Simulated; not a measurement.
# Tl2S6La2, PBE: a self-consistent calculation at fixed positions

Program: an electronic-structure code (development build), plane waves with its own PAW datasets. The cell is a known structure type with other elements put in, at an estimated volume. It was generated, and needn't be a real material.

## Input

Lengths are in Å, energies in eV and positions fractional. Keys for the starting density, mixing and convergence are left out.

```yaml
crystal:
  lattice:
    - [4.039483, 0.0, 0.0]
    - [2.019742, -6.502211, 0.0]
    - [0.0, 0.0, -9.794496]
  atoms:
    - { symbol: Tl, position: [0.0, 0.0, 0.0] }
    - { symbol: Tl, position: [0.0, 0.0, 0.5] }
    - { symbol: S, position: [0.3585, 0.283, 0.9389] }
    - { symbol: S, position: [0.6415, 0.717, 0.4389] }
    - { symbol: S, position: [0.6415, 0.717, 0.0611] }
    - { symbol: S, position: [0.3585, 0.283, 0.5611] }
    - { symbol: S, position: [0.0835, 0.833, 0.75] }
    - { symbol: S, position: [0.9165, 0.167, 0.25] }
    - { symbol: La, position: [0.74651, 0.50698, 0.75] }
    - { symbol: La, position: [0.25349, 0.49302, 0.25] }
kpoints:
  mp_grid: { grid: [5, 3, 2], shift: [0.5, 0.0, 0.0] }
magnetization:
  spin_polarized: false
scf:
  occupations: { method: cold, width: 0.0215 }
  lower_state_search: "off"
hamiltonian:
  pseudopotentials: { kind: paw }
  xc: pbe
basis:
  ecutwfc: 420
```

## Result

- Free energy: -40811.4298 eV per cell, -4081.1430 eV per atom (its zero depends on the PAW datasets)
- Energy extrapolated to zero smearing: -40811.4298 eV per cell
- Valence electrons: 84
- k-points at the start of the run: 16
- Spin: not polarised

Electrons near each atom are the smooth valence density's integral over a sphere (radii in Å: Tl 1.40, S 1.32, La 1.40). The spheres may overlap, only waves up to 11 Å⁻¹ are summed, and the values aren't ionic charges.

| Atom | Electrons |
|---|---|
| Tl 1 | 11.16 |
| Tl 2 | 11.16 |
| S 3 | 5.23 |
| S 4 | 5.23 |
| S 5 | 5.23 |
| S 6 | 5.23 |
| S 7 | 5.29 |
| S 8 | 5.29 |
| La 9 | 8.08 |
| La 10 | 8.08 |

Long-wave Fourier components of the smooth valence density, as its integral over the cell times exp(-iG·r), in electrons:

| h k l | d, Å | Re | Im |
|---|---|---|---|
| 0 1 0 | 6.502 | 6.10 | 0.00 |
| 0 1 1 | 5.417 | -1.98 | 0.00 |
| 0 1 -1 | 5.417 | 1.98 | 0.00 |
| 0 0 2 | 4.897 | 9.55 | 0.00 |
| 0 1 2 | 3.912 | 22.6 | 0.00 |
| 0 1 -2 | 3.912 | 22.6 | 0.00 |
| 1 1 0 | 3.858 | 13.7 | 0.00 |
| 1 0 0 | 3.858 | 13.7 | 0.00 |
| 1 1 1 | 3.589 | 2.79 | 0.00 |
| 1 1 -1 | 3.589 | -2.79 | 0.00 |
| 1 0 1 | 3.589 | -2.79 | 0.00 |
| 1 0 -1 | 3.589 | 2.79 | 0.00 |
| 0 2 0 | 3.251 | 9.81 | 0.00 |
| 0 2 1 | 3.086 | -5.69 | 0.00 |

This state isn't known to be the ground state.
